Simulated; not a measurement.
# NNi2Si2, a composed functional: a self-consistent calculation at fixed positions

Program: an electronic-structure code (development build), plane waves with its own PAW datasets. The cell is disordered. It was generated, and needn't be a real material.

## Input

Lengths are in Å, energies in eV and positions fractional. Keys for the starting density, mixing and convergence are left out.

```yaml
crystal:
  lattice:
    - [4.041459, 0.21256, -0.015743]
    - [0.109389, 3.978534, 0.476459]
    - [-0.058925, -0.096809, 4.20806]
  atoms:
    - { symbol: "N", position: [0.877276, 0.869187, 0.561869] }
    - { symbol: Ni, position: [0.393929, 0.701947, 0.55255] }
    - { symbol: Ni, position: [0.745832, 0.62446, 0.065039] }
    - { symbol: Si, position: [0.93609, 0.349581, 0.593424] }
    - { symbol: Si, position: [0.118821, 0.085597, 0.108912] }
kpoints:
  mp_grid: { grid: [5, 5, 4], shift: [0.5, 0.0, 0.5] }
magnetization:
  spin_polarized: false
scf:
  occupations: { method: fermi_dirac }
  lower_state_search: "off"
hamiltonian:
  pseudopotentials: { kind: paw }
  xc: { exchange: r2scan, correlation: pbesol }
basis:
  ecutwfc: 500
```

## Result

- Free energy: -13364.9978 eV per cell, -2672.9996 eV per atom (its zero depends on the PAW datasets)
- Energy extrapolated to zero smearing: -13364.9377 eV per cell
- Valence electrons: 49
- k-points at the start of the run: 50
- Spin: not polarised

Electrons near each atom are the smooth valence density's integral over a sphere (radii in Å: N 1.02, Ni 1.38, Si 1.40). The spheres may overlap, only waves up to 11 Å⁻¹ are summed, and the values aren't ionic charges.

| Atom | Electrons |
|---|---|
| N 1 | 4.83 |
| Ni 2 | 17.71 |
| Ni 3 | 17.61 |
| Si 4 | 3.82 |
| Si 5 | 3.30 |

Long-wave Fourier components of the smooth valence density, as its integral over the cell times exp(-iG·r), in electrons:

| h k l | d, Å | Re | Im |
|---|---|---|---|
| 0 0 1 | 4.189 | -4.29 | 0.23 |
| 1 0 0 | 4.033 | -6.38 | 8.03 |
| 0 1 0 | 3.977 | -12.2 | 25.6 |
| 0 1 1 | 3.036 | -7.13 | -2.97 |
| 1 1 0 | 2.954 | 1.84 | -16.1 |
| 1 0 -1 | 2.945 | 0.83 | 19.7 |
| 1 0 1 | 2.867 | 13.9 | 14.9 |
| 0 1 -1 | 2.753 | -4.81 | -7.79 |
| 1 -1 0 | 2.723 | 7.82 | 3.26 |
| 1 1 1 | 2.476 | -19.5 | 2.22 |
| 1 -1 -1 | 2.377 | 17.0 | -14.2 |
| 1 1 -1 | 2.356 | -14.2 | -10.4 |
| 1 -1 1 | 2.200 | 2.70 | -21.0 |
| 0 0 2 | 2.094 | 17.6 | -16.2 |

This state isn't known to be the ground state.
